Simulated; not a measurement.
# C2PtRb2, Hartree-Fock: a self-consistent calculation at fixed positions

Program: an electronic-structure code (development build), plane waves with its own PAW datasets. The cell matches entry 1526414 of the Crystallography Open Database, at 1.034 times its volume per atom.

## Input

Lengths are in Å, energies in eV and positions fractional. Keys for the starting density, mixing and convergence are left out.

```yaml
crystal:
  lattice:
    - [5.428049, 0.0, 0.0]
    - [-2.714024, 4.700831, 0.0]
    - [0.0, 0.0, 5.282156]
  atoms:
    - { symbol: C, position: [0.0, 0.0, 0.3794] }
    - { symbol: C, position: [0.0, 0.0, 0.6206] }
    - { symbol: Pt, position: [0.0, 0.0, 0.0] }
    - { symbol: Rb, position: [0.3333, 0.6667, 0.2758] }
    - { symbol: Rb, position: [0.6667, 0.3333, 0.7242] }
kpoints:
  mp_grid: { grid: [2, 2, 2], shift: [0, 0, 0] }
magnetization:
  spin_polarized: false
scf:
  occupations: { method: fermi_dirac }
hamiltonian:
  pseudopotentials: { kind: paw }
  xc: hf
basis:
  ecutwfc: 420
```

## Result

The hybrid ran on the mesh above. Its free energy and density were then corrected to a 4×4×4 mesh, by adding the change that a PBE run showed between the two meshes.

- Free energy: -19337.9167 eV per cell, -3867.5833 eV per atom (its zero depends on the PAW datasets)
- Valence electrons: 44
- k-points at the start of the run: 6
- Spin: not polarised

Electrons near each atom are the smooth valence density's integral over a sphere (radii in Å: C 1.06, Pt 1.40, Rb 1.40). The spheres may overlap, only waves up to 11 Å⁻¹ are summed, and the values aren't ionic charges.

| Atom | Electrons |
|---|---|
| C 1 | 4.29 |
| C 2 | 4.29 |
| Pt 3 | 17.39 |
| Rb 4 | 7.46 |
| Rb 5 | 7.46 |

Long-wave Fourier components of the smooth valence density, as its integral over the cell times exp(-iG·r), in electrons:

| h k l | d, Å | Re | Im |
|---|---|---|---|
| 0 0 1 | 5.282 | 8.20 | 0.00 |
| 0 1 0 | 4.701 | 15.1 | 0.00 |
| 1 0 0 | 4.701 | 15.1 | 0.00 |
| 1 -1 0 | 4.701 | 15.1 | 0.00 |
| 0 1 1 | 3.512 | 17.9 | 0.00 |
| 0 1 -1 | 3.512 | 0.77 | 0.00 |
| 1 0 1 | 3.512 | 0.77 | 0.00 |
| 1 0 -1 | 3.512 | 17.9 | 0.00 |
| 1 -1 1 | 3.512 | 17.9 | 0.00 |
| 1 -1 -1 | 3.512 | 0.77 | 0.00 |
| 1 1 0 | 2.714 | 21.0 | 0.00 |
| 1 -2 0 | 2.714 | 21.0 | 0.00 |
| 2 -1 0 | 2.714 | 21.0 | 0.00 |
| 0 0 2 | 2.641 | 3.54 | 0.00 |

This state isn't known to be the ground state.
